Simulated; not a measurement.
# As2O2Br2, HSE06: a self-consistent calculation at fixed positions

Program: an electronic-structure code (development build), plane waves with its own PAW datasets. The cell is a known structure type with other elements put in, at an estimated volume. It was generated, and needn't be a real material.

## Input

Lengths are in Å, energies in eV and positions fractional. Keys for the starting density, mixing and convergence are left out.

```yaml
crystal:
  lattice:
    - [3.627543, 0.0, 0.0]
    - [0.0, 3.235134, 0.0]
    - [0.0, 0.0, 7.748734]
  atoms:
    - { symbol: As, position: [0.0, 0.5, 0.113] }
    - { symbol: As, position: [0.5, 0.0, 0.887] }
    - { symbol: O, position: [0.0, 0.0, 0.98] }
    - { symbol: O, position: [0.5, 0.5, 0.02] }
    - { symbol: Br, position: [0.0, 0.0, 0.336] }
    - { symbol: Br, position: [0.5, 0.5, 0.664] }
kpoints:
  mp_grid: { grid: [3, 4, 2], shift: [0, 0, 0] }
magnetization:
  spin_polarized: false
scf:
  occupations: { method: fermi_dirac }
hamiltonian:
  pseudopotentials: { kind: paw }
  xc: hse06
basis:
  ecutwfc: 420
```

## Result

The hybrid ran on the mesh above. Its free energy and density were then corrected to a 5×6×3 mesh, by adding the change that a PBE run showed between the two meshes.

- Free energy: -16412.0022 eV per cell, -2735.3337 eV per atom (its zero depends on the PAW datasets)
- Valence electrons: 56
- k-points at the start of the run: 12
- Spin: not polarised

Electrons near each atom are the smooth valence density's integral over a sphere (radii in Å: As 1.40, O 0.95, Br 1.40). The spheres may overlap, only waves up to 11 Å⁻¹ are summed, and the values aren't ionic charges.

| Atom | Electrons |
|---|---|
| As 1 | 15.07 |
| As 2 | 15.07 |
| O 3 | 5.97 |
| O 4 | 5.97 |
| Br 5 | 6.36 |
| Br 6 | 6.36 |

Long-wave Fourier components of the smooth valence density, as its integral over the cell times exp(-iG·r), in electrons:

| h k l | d, Å | Re | Im |
|---|---|---|---|
| 0 0 1 | 7.749 | 26.0 | 0.00 |
| 0 0 2 | 3.874 | 9.17 | 0.00 |
| 1 0 1 | 3.285 | 0.00 | -18.3 |
| 1 0 -1 | 3.285 | 0.00 | 18.3 |
| 0 1 1 | 2.985 | 0.00 | 9.11 |
| 0 1 -1 | 2.985 | 0.00 | -9.11 |
| 1 0 2 | 2.648 | 0.00 | -12.3 |
| 1 0 -2 | 2.648 | 0.00 | 12.3 |
| 0 0 3 | 2.583 | 2.01 | 0.00 |
| 0 1 2 | 2.483 | 0.00 | 22.4 |
| 0 1 -2 | 2.483 | 0.00 | -22.4 |
| 1 1 0 | 2.414 | -6.08 | 0.00 |
| 1 -1 0 | 2.414 | -6.08 | 0.00 |
| 1 1 1 | 2.305 | -6.67 | 0.00 |

This state isn't known to be the ground state.
